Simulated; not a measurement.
# Ni8Tm2B2, PBE: a self-consistent calculation at fixed positions

Program: an electronic-structure code (development build), plane waves with its own PAW datasets. The cell is disordered. It was generated, and needn't be a real material.

## Input

Lengths are in Å, energies in eV and positions fractional. Keys for the starting density, mixing and convergence are left out.

```yaml
crystal:
  lattice:
    - [5.47703, -0.12193, -0.804732]
    - [-0.40623, 4.94317, 1.725762]
    - [0.237328, -0.010645, 6.16058]
  atoms:
    - { symbol: Ni, position: [0.990184, 0.750589, 0.57762] }
    - { symbol: Ni, position: [0.297869, 0.221636, 0.049043] }
    - { symbol: Tm, position: [0.325156, 0.159586, 0.630764] }
    - { symbol: Ni, position: [0.059797, 0.530027, 0.321606] }
    - { symbol: Ni, position: [0.356591, 0.73898, 0.027832] }
    - { symbol: Ni, position: [0.381743, 0.85212, 0.365272] }
    - { symbol: Ni, position: [0.799757, 0.142343, 0.496856] }
    - { symbol: Ni, position: [0.595175, 0.603877, 0.69277] }
    - { symbol: Ni, position: [0.625781, 0.54308, 0.334946] }
    - { symbol: B, position: [0.031109, 0.360236, 0.787821] }
    - { symbol: B, position: [0.016722, 0.070715, 0.272363] }
    - { symbol: Tm, position: [0.842889, 0.889639, 0.957541] }
kpoints:
  mp_grid: { grid: [4, 4, 3], shift: [0.5, 0.0, 0.0] }
magnetization:
  spin_polarized: false
scf:
  occupations: { method: fermi_dirac }
  lower_state_search: "off"
hamiltonian:
  pseudopotentials: { kind: paw }
  xc: pbe
basis:
  ecutwfc: 420
```

## Result

- Free energy: -72848.8385 eV per cell, -6070.7365 eV per atom (its zero depends on the PAW datasets)
- Energy extrapolated to zero smearing: -72848.3003 eV per cell
- Valence electrons: 196
- k-points at the start of the run: 24
- Spin: not polarised

Electrons near each atom are the smooth valence density's integral over a sphere (radii in Å: Ni 1.38, Tm 1.40, B 1.15). The spheres may overlap, only waves up to 11 Å⁻¹ are summed, and the values aren't ionic charges.

| Atom | Electrons |
|---|---|
| Ni 1 | 18.07 |
| Ni 2 | 17.73 |
| Tm 3 | 21.14 |
| Ni 4 | 17.82 |
| Ni 5 | 17.67 |
| Ni 6 | 17.90 |
| Ni 7 | 17.82 |
| Ni 8 | 17.60 |
| Ni 9 | 17.82 |
| B 10 | 2.52 |
| B 11 | 2.64 |
| Tm 12 | 21.10 |

Long-wave Fourier components of the smooth valence density, as its integral over the cell times exp(-iG·r), in electrons:

| h k l | d, Å | Re | Im |
|---|---|---|---|
| 0 0 1 | 5.821 | -25.5 | -6.34 |
| 1 0 0 | 5.467 | -8.94 | -9.98 |
| 0 1 0 | 4.934 | 3.52 | 27.1 |
| 0 1 1 | 4.528 | 17.2 | 21.8 |
| 1 0 -1 | 4.120 | 4.98 | -14.4 |
| 1 -1 0 | 3.897 | 20.6 | -8.30 |
| 1 0 1 | 3.863 | -15.1 | -14.9 |
| 1 -1 -1 | 3.794 | 9.98 | -14.0 |
| 1 1 0 | 3.466 | -7.48 | -6.59 |
| 0 1 -1 | 3.290 | 4.30 | -9.24 |
| 1 1 1 | 3.245 | -18.3 | 4.55 |
| 0 1 2 | 2.943 | 21.0 | -10.8 |
| 0 0 2 | 2.910 | 27.8 | -2.89 |
| 1 -1 1 | 2.872 | 32.1 | 48.2 |

This state isn't known to be the ground state.
